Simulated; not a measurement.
# Mn2W2O8, PBE +U: a self-consistent calculation at fixed positions

Program: an electronic-structure code (development build), plane waves with its own PAW datasets. The cell matches entry 9013907 of the Crystallography Open Database, at 0.972 times its volume per atom.

## Input

Lengths are in Å, energies in eV and positions fractional. Keys for the starting density, mixing and convergence are left out.

```yaml
crystal:
  lattice:
    - [4.78422905, 0.0, 0.0]
    - [0.0, 5.70571317, 0.0]
    - [-0.09841843, 0.0, 4.9456943]
  atoms:
    - { symbol: Mn, position: [0.5, 0.6856, 0.25], spin: 4.5 }
    - { symbol: Mn, position: [0.5, 0.3144, 0.75], spin: -4.5 }
    - { symbol: W, position: [0.0, 0.18, 0.25], spin: 1.0 }
    - { symbol: W, position: [0.0, 0.82, 0.75], spin: -1.0 }
    - { symbol: O, position: [0.211, 0.102, 0.943] }
    - { symbol: O, position: [0.789, 0.102, 0.557] }
    - { symbol: O, position: [0.789, 0.898, 0.057] }
    - { symbol: O, position: [0.211, 0.898, 0.443] }
    - { symbol: O, position: [0.25, 0.374, 0.393] }
    - { symbol: O, position: [0.75, 0.374, 0.107] }
    - { symbol: O, position: [0.75, 0.626, 0.607] }
    - { symbol: O, position: [0.25, 0.626, 0.893] }
kpoints:
  mp_grid: { grid: [4, 3, 4], shift: [0.0, 0.5, 0.0] }
magnetization:
  spin_polarized: true
scf:
  occupations: { method: cold, width: 0.0913 }
hamiltonian:
  pseudopotentials: { kind: paw }
  xc: pbe
  hubbard:
    projectors: all-electron-ortho-atomic
    sites: [{ species: Mn, l: d, u: 3.49, j: 0.47 }]
basis:
  ecutwfc: 420
```

## Result

- Free energy: -33109.1965 eV per cell, -2759.0997 eV per atom (its zero depends on the PAW datasets)
- Energy extrapolated to zero smearing: -33109.1965 eV per cell
- Valence electrons: 106
- k-points at the start of the run: 20
- Spin: collinear
- Total spin moment of the cell: about 0.0 μB

Electrons near each atom are the smooth valence density's integral over a sphere (radii in Å: Mn 1.40, W 1.40, O 0.95). The spheres may overlap, only waves up to 11 Å⁻¹ are summed, and the values aren't ionic charges. The spin moments are the program's own, from other spheres that don't overlap.

| Atom | Electrons | Spin moment, μB |
|---|---|---|
| Mn 1 | 14.16 | 4.10 |
| Mn 2 | 14.16 | -4.10 |
| W 3 | 13.87 | -0.02 |
| W 4 | 13.87 | 0.02 |
| O 5 | 5.82 | -0.01 |
| O 6 | 5.82 | -0.01 |
| O 7 | 5.82 | 0.01 |
| O 8 | 5.82 | 0.01 |
| O 9 | 5.82 | 0.00 |
| O 10 | 5.82 | 0.00 |
| O 11 | 5.82 | 0.00 |
| O 12 | 5.82 | 0.00 |

Long-wave Fourier components of the smooth valence density, as its integral over the cell times exp(-iG·r), in electrons:

| h k l | d, Å | Re | Im |
|---|---|---|---|
| 0 1 0 | 5.706 | 1.40 | 0.00 |
| 1 0 0 | 4.783 | 0.71 | 0.00 |
| 0 1 1 | 3.737 | 0.61 | 0.00 |
| 0 1 -1 | 3.737 | -0.61 | 0.00 |
| 1 1 0 | 3.666 | 20.1 | 0.00 |
| 1 -1 0 | 3.666 | 20.1 | 0.00 |
| 1 1 -1 | 2.967 | 30.8 | 0.00 |
| 1 -1 -1 | 2.967 | -30.8 | 0.00 |
| 1 1 1 | 2.924 | -30.0 | 0.00 |
| 1 -1 1 | 2.924 | 30.0 | 0.00 |
| 0 2 0 | 2.853 | -17.8 | 0.00 |
| 0 0 2 | 2.473 | -14.2 | 0.00 |
| 0 2 1 | 2.471 | -7.00 | 0.00 |
| 0 2 -1 | 2.471 | 7.00 | 0.00 |

This state isn't known to be the ground state.
